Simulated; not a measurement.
# Rh2O4, r2SCAN with spin-orbit coupling: a self-consistent calculation at fixed positions

Program: an electronic-structure code (development build), plane waves with its own PAW datasets. The cell is a known structure type with other elements put in, at an estimated volume. It was generated, and needn't be a real material.

## Input

Lengths are in Å, energies in eV and positions fractional. Keys for the starting density, mixing and convergence are left out.

```yaml
crystal:
  lattice:
    - [2.354852, 2.354852, 4.709704]
    - [4.709704, 2.354852, 2.354852]
    - [2.354852, 4.709704, 2.354852]
  atoms:
    - { symbol: Rh, position: [0.0, 0.0, 0.0], spin: 1, spin_axis: [0.40825, 0.8165, 0.40825] }
    - { symbol: Rh, position: [0.5, 0.5, 0.5], spin: -1, spin_axis: [0.40825, 0.8165, 0.40825] }
    - { symbol: O, position: [0.125, 0.125, 0.125] }
    - { symbol: O, position: [0.625, 0.625, 0.625] }
    - { symbol: O, position: [0.375, 0.375, 0.375] }
    - { symbol: O, position: [0.875, 0.875, 0.875] }
kpoints:
  mp_grid: { grid: [6, 6, 6], shift: [0.0, 0.0, 0.0] }
magnetization:
  noncollinear: true
  spin_orbit: true
scf:
  occupations: { method: fermi_dirac }
hamiltonian:
  pseudopotentials: { kind: paw_fr }
  xc: r2scan
basis:
  ecutwfc: 500
```

## Result

- Free energy: -15083.8181 eV per cell, -2513.9697 eV per atom (its zero depends on the PAW datasets)
- Energy extrapolated to zero smearing: -15083.7751 eV per cell
- Valence electrons: 58
- k-points at the start of the run: 68
- Spin: spinor wavefunctions, with every site's spin moment under 0.01 μB

Electrons near each atom are the smooth valence density's integral over a sphere (radii in Å: Rh 1.40, O 0.95). The spheres may overlap, only waves up to 11 Å⁻¹ are summed, and the values aren't ionic charges.

| Atom | Electrons |
|---|---|
| Rh 1 | 16.94 |
| Rh 2 | 16.94 |
| O 3 | 5.77 |
| O 4 | 5.77 |
| O 5 | 5.77 |
| O 6 | 5.77 |

Long-wave Fourier components of the smooth valence density, as its integral over the cell times exp(-iG·r), in electrons:

| h k l | d, Å | Re | Im |
|---|---|---|---|
| 1 0 1 | 2.719 | 19.4 | 0.00 |
| 1 1 0 | 2.719 | 19.4 | 0.00 |
| 0 1 1 | 2.719 | 19.4 | 0.00 |
| 2 2 2 | 2.719 | 19.4 | 0.00 |
| 1 1 2 | 2.355 | 2.08 | 0.00 |
| 1 2 1 | 2.355 | 2.08 | 0.00 |
| 2 1 1 | 2.355 | 2.08 | 0.00 |
| 0 1 -1 | 1.665 | 18.6 | 0.00 |
| 1 0 -1 | 1.665 | 18.6 | 0.00 |
| 1 -1 0 | 1.665 | 18.6 | 0.00 |
| 2 3 3 | 1.665 | 18.6 | 0.00 |
| 3 2 3 | 1.665 | 18.6 | 0.00 |
| 3 3 2 | 1.665 | 18.6 | 0.00 |
| 0 0 2 | 1.420 | 6.56 | 0.00 |

This state isn't known to be the ground state.
